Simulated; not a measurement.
# ScYO4, B3LYP: a self-consistent calculation at fixed positions

Program: an electronic-structure code (development build), plane waves with its own PAW datasets. The cell is a known structure type with other elements put in, at an estimated volume. It was generated, and needn't be a real material.

## Input

Lengths are in Å, energies in eV and positions fractional. Keys for the starting density, mixing and convergence are left out.

```yaml
crystal:
  lattice:
    - [2.607548, 2.796213, 0.0]
    - [2.607548, -2.796213, 0.0]
    - [0.0, 0.0, -5.480221]
  atoms:
    - { symbol: Sc, position: [0.0, 0.0, 0.0] }
    - { symbol: "Y", position: [0.5, 0.5, 0.5] }
    - { symbol: O, position: [0.5, 0.0, 0.75] }
    - { symbol: O, position: [0.0, 0.5, 0.25] }
    - { symbol: O, position: [0.5, 0.0, 0.25] }
    - { symbol: O, position: [0.0, 0.5, 0.75] }
kpoints:
  mp_grid: { grid: [3, 3, 2], shift: [0, 0, 0] }
magnetization:
  spin_polarized: false
scf:
  occupations: { method: fermi_dirac, width: 0.0313 }
hamiltonian:
  pseudopotentials: { kind: paw }
  xc: b3lyp
basis:
  ecutwfc: 420
```

## Result

The hybrid ran on the mesh above. Its free energy and density were then corrected to a 5×5×4 mesh, by adding the change that a BLYP run showed between the two meshes.

- Free energy: -8284.7172 eV per cell, -1380.7862 eV per atom (its zero depends on the PAW datasets)
- Valence electrons: 46
- k-points at the start of the run: 8
- Spin: not polarised

Electrons near each atom are the smooth valence density's integral over a sphere (radii in Å: Sc 1.40, Y 1.40, O 0.95). The spheres may overlap, only waves up to 11 Å⁻¹ are summed, and the values aren't ionic charges.

| Atom | Electrons |
|---|---|
| Sc 1 | 9.27 |
| Y 2 | 8.90 |
| O 3 | 5.58 |
| O 4 | 5.58 |
| O 5 | 5.58 |
| O 6 | 5.58 |

Long-wave Fourier components of the smooth valence density, as its integral over the cell times exp(-iG·r), in electrons:

| h k l | d, Å | Re | Im |
|---|---|---|---|
| 0 0 1 | 5.480 | 0.47 | 0.00 |
| 0 1 0 | 3.814 | 0.70 | 0.00 |
| 1 0 0 | 3.814 | 0.70 | 0.00 |
| 0 1 1 | 3.131 | 11.9 | 0.00 |
| 0 1 -1 | 3.131 | 11.9 | 0.00 |
| 1 0 1 | 3.131 | 11.9 | 0.00 |
| 1 0 -1 | 3.131 | 11.9 | 0.00 |
| 1 -1 0 | 2.796 | -6.49 | 0.00 |
| 0 0 2 | 2.740 | -6.46 | 0.00 |
| 1 1 0 | 2.607 | -6.51 | 0.00 |
| 1 -1 1 | 2.491 | 1.07 | 0.00 |
| 1 -1 -1 | 2.491 | 1.07 | 0.00 |
| 1 1 1 | 2.355 | 1.11 | 0.00 |
| 1 1 -1 | 2.355 | 1.11 | 0.00 |

This state isn't known to be the ground state.
